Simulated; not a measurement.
# COH4, PBE: a self-consistent calculation at fixed positions

Program: an electronic-structure code (development build), plane waves with its own PAW datasets. The system is an isolated atom, molecule or cluster in a periodic box.

## Input

Lengths are in Å, energies in eV and positions fractional. Keys for the starting density, mixing and convergence are left out.

```yaml
crystal:
  lattice:
    - [12.621857, 0.0, 0.0]
    - [0.0, 12.181791, 0.0]
    - [0.0, 0.0, 13.097928]
  atoms:
    - { symbol: C, position: [0.478006902, 0.480462635, 0.481219186] }
    - { symbol: O, position: [0.580481182, 0.463480351, 0.527462732] }
    - { symbol: H, position: [0.419518818, 0.43467389, 0.521618909] }
    - { symbol: H, position: [0.460173569, 0.56532611, 0.473085081] }
    - { symbol: H, position: [0.481019081, 0.446317317, 0.404270543] }
    - { symbol: H, position: [0.561795882, 0.454772586, 0.595729457] }
kpoints:
  mp_grid: { grid: [1, 1, 1], shift: [0.0, 0.0, 0.0] }
magnetization:
  spin_polarized: false
scf:
  occupations: { method: gaussian, width: 0.0542 }
  lower_state_search: "off"
hamiltonian:
  pseudopotentials: { kind: paw }
  xc: pbe
basis:
  ecutwfc: 420
```

## Result

- Free energy: -881.7389 eV per cell, -146.9565 eV per atom (its zero depends on the PAW datasets)
- Energy extrapolated to zero smearing: -881.7389 eV per cell
- Valence electrons: 14
- k-points at the start of the run: 1
- Spin: not polarised

Electrons near each atom are the smooth valence density's integral over a sphere (radii in Å: C 1.06, O 0.95, H 0.66). The spheres may overlap, only waves up to 11 Å⁻¹ are summed, and the values aren't ionic charges.

| Atom | Electrons |
|---|---|
| C 1 | 4.77 |
| O 2 | 5.97 |
| H 3 | 0.92 |
| H 4 | 0.92 |
| H 5 | 0.89 |
| H 6 | 1.17 |

Long-wave Fourier components of the smooth valence density, as its integral over the cell times exp(-iG·r), in electrons:

| h k l | d, Å | Re | Im |
|---|---|---|---|
| 0 0 1 | 13.098 | -13.3 | 0.46 |
| 1 0 0 | 12.622 | -12.6 | 2.00 |
| 0 1 0 | 12.182 | -13.2 | -2.40 |
| 1 0 1 | 9.089 | 11.2 | -2.20 |
| 1 0 -1 | 9.089 | 12.7 | -1.62 |
| 0 1 1 | 8.920 | 12.7 | 1.80 |
| 0 1 -1 | 8.920 | 12.3 | 2.69 |
| 1 1 0 | 8.765 | 12.4 | 0.19 |
| 1 -1 0 | 8.765 | 11.3 | -4.03 |
| 1 1 1 | 7.285 | -11.2 | 0.30 |
| 1 1 -1 | 7.285 | -12.3 | -0.56 |
| 1 -1 1 | 7.285 | -9.79 | 3.95 |
| 1 -1 -1 | 7.285 | -11.6 | 3.67 |
| 0 0 2 | 6.549 | 11.3 | -0.93 |

This state isn't known to be the ground state.
